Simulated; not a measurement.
# Ca2H2I2SrMnO3, r2SCAN: a self-consistent calculation at fixed positions

Program: an electronic-structure code (development build), plane waves with its own PAW datasets. The cell is a stack of two films. It was generated, and needn't be a real material.

## Input

Lengths are in Å, energies in eV and positions fractional. Keys for the starting density, mixing and convergence are left out.

```yaml
crystal:
  lattice:
    - [3.854419, -0.046318, 0.028861]
    - [-0.046318, 4.007605, 0.004392]
    - [0.098707, 0.015021, 14.253012]
  atoms:
    - { symbol: Ca, position: [0.807842, 0.265667, 0.638157] }
    - { symbol: Ca, position: [0.306397, 0.830693, 0.422924] }
    - { symbol: H, position: [0.816649, 0.80717, 0.514237] }
    - { symbol: H, position: [0.303741, 0.225273, 0.532975] }
    - { symbol: I, position: [0.837146, 0.336602, 0.303305] }
    - { symbol: I, position: [0.294194, 0.834307, 0.066058] }
    - { symbol: Sr, position: [0.126687, 0.695988, 0.76381] }
    - { symbol: Mn, position: [0.673533, 0.270856, 0.924984] }
    - { symbol: O, position: [0.662877, 0.789595, 0.905659] }
    - { symbol: O, position: [0.675422, 0.178064, 0.779759] }
    - { symbol: O, position: [0.151318, 0.216974, 0.912998] }
kpoints:
  mp_grid: { grid: [5, 5, 2], shift: [0.0, 0.5, 0.5] }
magnetization:
  spin_polarized: true
scf:
  occupations: { method: fermi_dirac, width: 0.0187 }
hamiltonian:
  pseudopotentials: { kind: paw }
  xc: r2scan
basis:
  ecutwfc: 500
```

## Result

- Free energy: -27899.8906 eV per cell, -2536.3537 eV per atom (its zero depends on the PAW datasets)
- Energy extrapolated to zero smearing: -27899.8888 eV per cell
- Valence electrons: 99
- k-points at the start of the run: 25
- Spin: collinear
- Total spin moment of the cell: about 3.0 μB

Electrons near each atom are the smooth valence density's integral over a sphere (radii in Å: Ca 1.40, H 0.66, I 1.40, Sr 1.40, Mn 1.40, O 0.95). The spheres may overlap, only waves up to 11 Å⁻¹ are summed, and the values aren't ionic charges. The spin moments are the program's own, from other spheres that don't overlap.

| Atom | Electrons | Spin moment, μB |
|---|---|---|
| Ca 1 | 8.66 | 0.05 |
| Ca 2 | 8.36 | 0.00 |
| H 3 | 0.63 | 0.01 |
| H 4 | 0.64 | 0.01 |
| I 5 | 15.15 | 0.00 |
| I 6 | 14.94 | -0.47 |
| Sr 7 | 8.05 | 0.03 |
| Mn 8 | 14.71 | 3.22 |
| O 9 | 5.60 | -0.33 |
| O 10 | 5.66 | 0.01 |
| O 11 | 5.64 | -0.20 |

Long-wave Fourier components of the smooth valence density, as its integral over the cell times exp(-iG·r), in electrons:

| h k l | d, Å | Re | Im |
|---|---|---|---|
| 0 0 1 | 14.252 | 18.1 | 9.22 |
| 0 0 2 | 7.126 | 3.01 | 21.4 |
| 0 0 3 | 4.751 | 15.2 | 3.47 |
| 0 1 0 | 4.007 | 3.97 | -11.6 |
| 0 1 1 | 3.860 | 11.9 | 3.86 |
| 0 1 -1 | 3.855 | -0.74 | -0.91 |
| 1 0 0 | 3.853 | -0.02 | 9.73 |
| 1 0 1 | 3.733 | -16.7 | -5.23 |
| 1 0 -1 | 3.706 | -1.32 | -0.49 |
| 0 0 4 | 3.563 | -6.39 | -3.01 |
| 0 1 2 | 3.496 | 22.4 | 7.09 |
| 0 1 -2 | 3.489 | -1.33 | 14.4 |
| 1 0 2 | 3.410 | -24.9 | -15.9 |
| 1 0 -2 | 3.369 | 0.45 | -11.9 |

This state isn't known to be the ground state.
